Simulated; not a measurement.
# Ag4O4, r2SCAN: a self-consistent calculation at fixed positions

Program: an electronic-structure code (development build), plane waves with its own PAW datasets. The cell is strained, with displaced atoms. It was generated, and needn't be a real material.

## Input

Lengths are in Å, energies in eV and positions fractional. Keys for the starting density, mixing and convergence are left out.

```yaml
crystal:
  lattice:
    - [5.984155, -0.023835, 0.068944]
    - [-0.014166, 3.584712, -0.011233]
    - [-1.627954, -0.010196, 5.423928]
  atoms:
    - { symbol: Ag, position: [0.998479, 0.03139, 0.995603] }
    - { symbol: Ag, position: [0.962147, 0.513283, 0.486802] }
    - { symbol: Ag, position: [0.490366, 0.046038, 0.51011] }
    - { symbol: Ag, position: [0.531527, 0.506771, 0.003842] }
    - { symbol: O, position: [0.278533, 0.338303, 0.221949] }
    - { symbol: O, position: [0.691051, 0.854638, 0.273983] }
    - { symbol: O, position: [0.691929, 0.660271, 0.752648] }
    - { symbol: O, position: [0.321373, 0.147942, 0.721928] }
kpoints:
  mp_grid: { grid: [3, 5, 4], shift: [0.0, 0.0, 0.0] }
magnetization:
  spin_polarized: false
scf:
  occupations: { method: fermi_dirac }
  lower_state_search: "off"
hamiltonian:
  pseudopotentials: { kind: paw }
  xc: r2scan
basis:
  ecutwfc: 500
```

## Result

- Free energy: -32679.5328 eV per cell, -4084.9416 eV per atom (its zero depends on the PAW datasets)
- Energy extrapolated to zero smearing: -32679.5160 eV per cell
- Valence electrons: 100
- k-points at the start of the run: 31
- Spin: not polarised

Electrons near each atom are the smooth valence density's integral over a sphere (radii in Å: Ag 1.40, O 0.95). The spheres may overlap, only waves up to 11 Å⁻¹ are summed, and the values aren't ionic charges.

| Atom | Electrons |
|---|---|
| Ag 1 | 17.90 |
| Ag 2 | 17.86 |
| Ag 3 | 18.53 |
| Ag 4 | 18.21 |
| O 5 | 5.53 |
| O 6 | 5.59 |
| O 7 | 5.56 |
| O 8 | 5.63 |

Long-wave Fourier components of the smooth valence density, as its integral over the cell times exp(-iG·r), in electrons:

| h k l | d, Å | Re | Im |
|---|---|---|---|
| 1 0 0 | 5.751 | -7.37 | 6.24 |
| 0 0 1 | 5.442 | -0.63 | -0.23 |
| 1 0 -1 | 4.646 | 1.29 | 2.52 |
| 0 1 0 | 3.585 | -0.10 | -5.02 |
| 1 0 1 | 3.499 | 1.03 | -2.75 |
| 1 -1 0 | 3.055 | 13.9 | -7.07 |
| 1 1 0 | 3.029 | -14.6 | -4.68 |
| 0 1 -1 | 3.002 | -0.64 | -2.26 |
| 0 1 1 | 2.985 | -0.81 | 2.33 |
| 2 0 -1 | 2.894 | 2.35 | -12.7 |
| 2 0 0 | 2.876 | 33.2 | 1.77 |
| 1 -1 -1 | 2.841 | 36.9 | 8.59 |
| 1 1 -1 | 2.835 | 39.9 | -6.34 |
| 1 0 -2 | 2.774 | 9.81 | -0.72 |

This state isn't known to be the ground state.
